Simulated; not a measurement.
# Rb2MoCl6Na, r2SCAN: a self-consistent calculation at fixed positions

Program: an electronic-structure code (development build), plane waves with its own PAW datasets. The cell is a known structure type with other elements put in, at an estimated volume. It was generated, and needn't be a real material.

## Input

Lengths are in Å, energies in eV and positions fractional. Keys for the starting density, mixing and convergence are left out.

```yaml
crystal:
  lattice:
    - [0.0, 5.147861, 5.147861]
    - [5.147861, 0.0, 5.147861]
    - [5.147861, 5.147861, 0.0]
  atoms:
    - { symbol: Rb, position: [0.75, 0.75, 0.75] }
    - { symbol: Rb, position: [0.25, 0.25, 0.25] }
    - { symbol: Mo, position: [0.5, 0.5, 0.5] }
    - { symbol: Cl, position: [0.26496, 0.73504, 0.73504] }
    - { symbol: Cl, position: [0.73504, 0.26496, 0.73504] }
    - { symbol: Cl, position: [0.73504, 0.26496, 0.26496] }
    - { symbol: Cl, position: [0.26496, 0.73504, 0.26496] }
    - { symbol: Cl, position: [0.73504, 0.73504, 0.26496] }
    - { symbol: Cl, position: [0.26496, 0.26496, 0.73504] }
    - { symbol: Na, position: [0.0, 0.0, 0.0] }
kpoints:
  mp_grid: { grid: [3, 3, 3], shift: [0.0, 0.0, 0.0] }
magnetization:
  spin_polarized: false
scf:
  occupations: { method: fermi_dirac }
  lower_state_search: "off"
hamiltonian:
  pseudopotentials: { kind: paw }
  xc: r2scan
basis:
  ecutwfc: 500
```

## Result

- Free energy: -19530.2205 eV per cell, -1953.0221 eV per atom (its zero depends on the PAW datasets)
- Energy extrapolated to zero smearing: -19530.0428 eV per cell
- Valence electrons: 83
- k-points at the start of the run: 4
- Spin: not polarised

Electrons near each atom are the smooth valence density's integral over a sphere (radii in Å: Rb 1.40, Mo 1.40, Cl 1.28, Na 1.40). The spheres may overlap, only waves up to 11 Å⁻¹ are summed, and the values aren't ionic charges.

| Atom | Electrons |
|---|---|
| Rb 1 | 7.43 |
| Rb 2 | 7.43 |
| Mo 3 | 12.56 |
| Cl 4 | 6.28 |
| Cl 5 | 6.28 |
| Cl 6 | 6.28 |
| Cl 7 | 6.28 |
| Cl 8 | 6.28 |
| Cl 9 | 6.28 |
| Na 10 | 8.28 |

Long-wave Fourier components of the smooth valence density, as its integral over the cell times exp(-iG·r), in electrons:

| h k l | d, Å | Re | Im |
|---|---|---|---|
| 0 0 1 | 5.944 | -6.98 | 0.00 |
| 0 1 0 | 5.944 | -6.98 | 0.00 |
| 1 0 0 | 5.944 | -6.98 | 0.00 |
| 1 1 1 | 5.944 | -6.98 | 0.00 |
| 0 1 1 | 5.148 | 17.1 | 0.00 |
| 1 0 1 | 5.148 | 17.1 | 0.00 |
| 1 1 0 | 5.148 | 17.1 | 0.00 |
| 0 1 -1 | 3.640 | 17.8 | 0.00 |
| 1 0 -1 | 3.640 | 17.8 | 0.00 |
| 1 1 2 | 3.640 | 17.8 | 0.00 |
| 1 2 1 | 3.640 | 17.8 | 0.00 |
| 1 -1 0 | 3.640 | 17.8 | 0.00 |
| 2 1 1 | 3.640 | 17.8 | 0.00 |
| 0 1 2 | 3.104 | -0.49 | 0.00 |

This state isn't known to be the ground state.
